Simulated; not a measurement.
# Se6In4, B3LYP: a self-consistent calculation at fixed positions

Program: an electronic-structure code (development build), plane waves with its own PAW datasets. The cell is a known structure type with other elements put in, then strained and with its atoms displaced. It was generated, and needn't be a real material.

## Input

Lengths are in Å, energies in eV and positions fractional. Keys for the starting density, mixing and convergence are left out.

```yaml
crystal:
  lattice:
    - [-0.029843, 7.390188, -0.080538]
    - [6.37314, -3.72099, 0.054884]
    - [4.100847, 0.058242, -6.806024]
  atoms:
    - { symbol: Se, position: [0.760928, 0.326852, 0.035165] }
    - { symbol: Se, position: [0.676814, 0.393476, 0.512303] }
    - { symbol: Se, position: [0.084128, 0.03325, 0.958313] }
    - { symbol: Se, position: [0.995642, 0.037609, 0.51721] }
    - { symbol: Se, position: [0.354069, 0.616116, 0.027961] }
    - { symbol: Se, position: [0.274529, 0.692623, 0.481325] }
    - { symbol: In, position: [0.462356, 0.113849, 0.880213] }
    - { symbol: In, position: [0.629095, 0.099104, 0.383526] }
    - { symbol: In, position: [0.097112, 0.399354, 0.898108] }
    - { symbol: In, position: [0.299368, 0.393789, 0.418394] }
kpoints:
  mp_grid: { grid: [2, 2, 2], shift: [0, 0, 0] }
magnetization:
  spin_polarized: false
scf:
  occupations: { method: fermi_dirac, width: 0.0429 }
hamiltonian:
  pseudopotentials: { kind: paw }
  xc: b3lyp
basis:
  ecutwfc: 420
```

## Result

The hybrid ran on the mesh above. Its free energy and density were then corrected to a 3×4×3 mesh, by adding the change that a BLYP run showed between the two meshes.

- Free energy: -55326.0090 eV per cell, -5532.6009 eV per atom (its zero depends on the PAW datasets)
- Valence electrons: 148
- k-points at the start of the run: 8
- Spin: not polarised

Electrons near each atom are the smooth valence density's integral over a sphere (radii in Å: Se 1.40, In 1.40). The spheres may overlap, only waves up to 11 Å⁻¹ are summed, and the values aren't ionic charges.

| Atom | Electrons |
|---|---|
| Se 1 | 15.27 |
| Se 2 | 14.96 |
| Se 3 | 15.05 |
| Se 4 | 15.22 |
| Se 5 | 15.12 |
| Se 6 | 15.05 |
| In 7 | 11.40 |
| In 8 | 11.48 |
| In 9 | 11.66 |
| In 10 | 11.69 |

Long-wave Fourier components of the smooth valence density, as its integral over the cell times exp(-iG·r), in electrons:

| h k l | d, Å | Re | Im |
|---|---|---|---|
| 0 0 1 | 6.814 | -1.77 | 0.41 |
| 1 -1 0 | 6.169 | -13.5 | 10.5 |
| 1 0 0 | 6.066 | -1.79 | -16.7 |
| 0 1 1 | 6.032 | 2.11 | 0.21 |
| 0 1 0 | 5.453 | -5.57 | -30.6 |
| 1 0 1 | 5.423 | 11.9 | 3.26 |
| 1 -1 -1 | 5.358 | -14.1 | -3.31 |
| 1 -1 1 | 4.056 | 1.58 | 7.52 |
| 1 0 -1 | 3.971 | 0.33 | -15.0 |
| 0 1 2 | 3.940 | 5.71 | 1.78 |
| 2 -1 0 | 3.694 | 66.9 | -10.6 |
| 1 -2 -1 | 3.688 | 6.73 | -58.5 |
| 1 1 1 | 3.664 | -4.06 | -27.1 |
| 0 1 -1 | 3.474 | -4.00 | -11.3 |

This state isn't known to be the ground state.
